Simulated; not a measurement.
# SnLiPd2, r2SCANh: a self-consistent calculation at fixed positions

Program: an electronic-structure code (development build), plane waves with its own PAW datasets. The cell matches entry 1538716 of the Crystallography Open Database, at 0.992 times its volume per atom.

## Input

Lengths are in Å, energies in eV and positions fractional. Keys for the starting density, mixing and convergence are left out.

```yaml
crystal:
  lattice:
    - [0.0, 3.123299, 3.123299]
    - [3.123299, 0.0, 3.123299]
    - [3.123299, 3.123299, 0.0]
  atoms:
    - { symbol: Sn, position: [0.0, 0.0, 0.0] }
    - { symbol: Li, position: [0.5, 0.5, 0.5] }
    - { symbol: Pd, position: [0.25, 0.25, 0.25], spin: 1.0 }
    - { symbol: Pd, position: [0.75, 0.75, 0.75], spin: 1.0 }
kpoints:
  mp_grid: { grid: [3, 3, 3], shift: [0, 0, 0] }
magnetization:
  spin_polarized: true
scf:
  occupations: { method: gaussian, width: 0.1645 }
hamiltonian:
  pseudopotentials: { kind: paw }
  xc: r2scanh
basis:
  ecutwfc: 500
```

## Result

The hybrid ran on the mesh above. Its free energy and density were then corrected to a 5×5×5 mesh, by adding the change that an r2SCAN run showed between the two meshes.

- Free energy: -20216.9900 eV per cell, -5054.2475 eV per atom (its zero depends on the PAW datasets)
- Valence electrons: 53
- k-points at the start of the run: 4
- Spin: collinear
- Total spin moment of the cell: about -0.2 μB

Electrons near each atom are the smooth valence density's integral over a sphere (radii in Å: Sn 1.40, Li 1.40, Pd 1.40). The spheres may overlap, only waves up to 11 Å⁻¹ are summed, and the values aren't ionic charges. The spin moments are the program's own, from other spheres that don't overlap.

| Atom | Electrons | Spin moment, μB |
|---|---|---|
| Sn 1 | 12.46 | -0.03 |
| Li 2 | 3.01 | -0.02 |
| Pd 3 | 17.41 | -0.03 |
| Pd 4 | 17.41 | -0.03 |

Long-wave Fourier components of the smooth valence density, as its integral over the cell times exp(-iG·r), in electrons:

| h k l | d, Å | Re | Im |
|---|---|---|---|
| 0 0 1 | 3.607 | 7.29 | 0.00 |
| 0 1 0 | 3.607 | 7.29 | 0.00 |
| 1 0 0 | 3.607 | 7.29 | 0.00 |
| 1 1 1 | 3.607 | 7.29 | 0.00 |
| 0 1 1 | 3.123 | -13.8 | 0.00 |
| 1 0 1 | 3.123 | -13.8 | 0.00 |
| 1 1 0 | 3.123 | -13.8 | 0.00 |
| 0 1 -1 | 2.208 | 24.5 | 0.00 |
| 1 0 -1 | 2.208 | 24.5 | 0.00 |
| 1 1 2 | 2.208 | 24.5 | 0.00 |
| 1 2 1 | 2.208 | 24.5 | 0.00 |
| 1 -1 0 | 2.208 | 24.5 | 0.00 |
| 2 1 1 | 2.208 | 24.5 | 0.00 |
| 0 1 2 | 1.883 | 3.35 | 0.00 |

This state isn't known to be the ground state.
